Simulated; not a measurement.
# SbP, r2SCAN: a self-consistent calculation at fixed positions

Program: an electronic-structure code (development build), plane waves with its own PAW datasets. The cell is a known structure type with other elements put in, then strained and with its atoms displaced. It was generated, and needn't be a real material.

## Input

Lengths are in Å, energies in eV and positions fractional. Keys for the starting density, mixing and convergence are left out.

```yaml
crystal:
  lattice:
    - [0.061725, 3.027014, 2.998287]
    - [3.001752, 0.06558, 2.994431]
    - [3.004027, 3.025433, 0.063305]
  atoms:
    - { symbol: Sb, position: [0.995922, 0.973133, 0.991403] }
    - { symbol: P, position: [0.257375, 0.190948, 0.27506] }
kpoints:
  mp_grid: { grid: [5, 5, 5], shift: [0.5, 0.0, 0.0] }
magnetization:
  spin_polarized: false
scf:
  occupations: { method: fermi_dirac, width: 0.0125 }
  lower_state_search: "off"
hamiltonian:
  pseudopotentials: { kind: paw }
  xc: r2scan
basis:
  ecutwfc: 500
```

## Result

- Free energy: -7256.9091 eV per cell, -3628.4546 eV per atom (its zero depends on the PAW datasets)
- Energy extrapolated to zero smearing: -7256.9086 eV per cell
- Valence electrons: 20
- k-points at the start of the run: 63
- Spin: not polarised

Electrons near each atom are the smooth valence density's integral over a sphere (radii in Å: Sb 1.40, P 1.39). The spheres may overlap, only waves up to 11 Å⁻¹ are summed, and the values aren't ionic charges.

| Atom | Electrons |
|---|---|
| Sb 1 | 13.16 |
| P 2 | 4.57 |

Long-wave Fourier components of the smooth valence density, as its integral over the cell times exp(-iG·r), in electrons:

| h k l | d, Å | Re | Im |
|---|---|---|---|
| 1 1 1 | 3.510 | 9.22 | 4.75 |
| 1 0 0 | 3.415 | 9.61 | -2.01 |
| 0 0 1 | 3.412 | 9.35 | -1.73 |
| 0 1 0 | 3.409 | 10.4 | -0.48 |
| 1 0 1 | 2.992 | 7.09 | 1.06 |
| 0 1 1 | 2.971 | 6.88 | 1.56 |
| 1 1 0 | 2.964 | 6.98 | 1.15 |
| 1 1 2 | 2.131 | 6.53 | 1.87 |
| 2 1 1 | 2.130 | 6.61 | 1.76 |
| 1 2 1 | 2.119 | 6.19 | 2.81 |
| 1 -1 0 | 2.086 | 6.49 | -1.06 |
| 0 1 -1 | 2.083 | 6.49 | 0.93 |
| 1 0 -1 | 2.078 | 6.58 | -0.13 |
| 2 1 2 | 1.827 | 4.91 | 1.63 |

This state isn't known to be the ground state.
